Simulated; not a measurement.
# S2Au2Rh2, RPBE: a self-consistent calculation at fixed positions

Program: an electronic-structure code (development build), plane waves with its own PAW datasets. The cell is a known structure type with other elements put in, at an estimated volume. It was generated, and needn't be a real material.

## Input

Lengths are in Å, energies in eV and positions fractional. Keys for the starting density, mixing and convergence are left out.

```yaml
crystal:
  lattice:
    - [2.000683, 3.281908, 0.0]
    - [2.000683, -3.281908, 0.0]
    - [0.0, 0.0, -7.874609]
  atoms:
    - { symbol: S, position: [0.8, 0.2, 0.75] }
    - { symbol: S, position: [0.2, 0.8, 0.25] }
    - { symbol: Au, position: [0.0, 0.0, 0.0] }
    - { symbol: Au, position: [0.0, 0.0, 0.5] }
    - { symbol: Rh, position: [0.46, 0.54, 0.75] }
    - { symbol: Rh, position: [0.54, 0.46, 0.25] }
kpoints:
  mp_grid: { grid: [5, 5, 3], shift: [0.5, 0.5, 0.5] }
magnetization:
  spin_polarized: false
scf:
  occupations: { method: fermi_dirac, width: 0.0278 }
  lower_state_search: "off"
hamiltonian:
  pseudopotentials: { kind: paw }
  xc: rpbe
basis:
  ecutwfc: 420
```

## Result

- Free energy: -40957.8358 eV per cell, -6826.3060 eV per atom (its zero depends on the PAW datasets)
- Energy extrapolated to zero smearing: -40957.8308 eV per cell
- Valence electrons: 84
- k-points at the start of the run: 18
- Spin: not polarised

Electrons near each atom are the smooth valence density's integral over a sphere (radii in Å: S 1.32, Au 1.40, Rh 1.40). The spheres may overlap, only waves up to 11 Å⁻¹ are summed, and the values aren't ionic charges.

| Atom | Electrons |
|---|---|
| S 1 | 5.92 |
| S 2 | 5.92 |
| Au 3 | 17.95 |
| Au 4 | 17.95 |
| Rh 5 | 16.57 |
| Rh 6 | 16.57 |

Long-wave Fourier components of the smooth valence density, as its integral over the cell times exp(-iG·r), in electrons:

| h k l | d, Å | Re | Im |
|---|---|---|---|
| 0 0 2 | 3.937 | -4.48 | 0.00 |
| 0 1 0 | 3.417 | 4.85 | 0.00 |
| 1 0 0 | 3.417 | 4.85 | 0.00 |
| 1 -1 0 | 3.282 | 40.5 | 0.00 |
| 0 1 1 | 3.134 | -0.32 | 0.00 |
| 0 1 -1 | 3.134 | 0.32 | 0.00 |
| 1 0 1 | 3.134 | 0.32 | 0.00 |
| 1 0 -1 | 3.134 | -0.32 | 0.00 |
| 1 -1 1 | 3.029 | -13.4 | 0.00 |
| 1 -1 -1 | 3.029 | 13.4 | 0.00 |
| 0 1 2 | 2.580 | 36.9 | 0.00 |
| 0 1 -2 | 2.580 | 36.9 | 0.00 |
| 1 0 2 | 2.580 | 36.9 | 0.00 |
| 1 0 -2 | 2.580 | 36.9 | 0.00 |

This state isn't known to be the ground state.
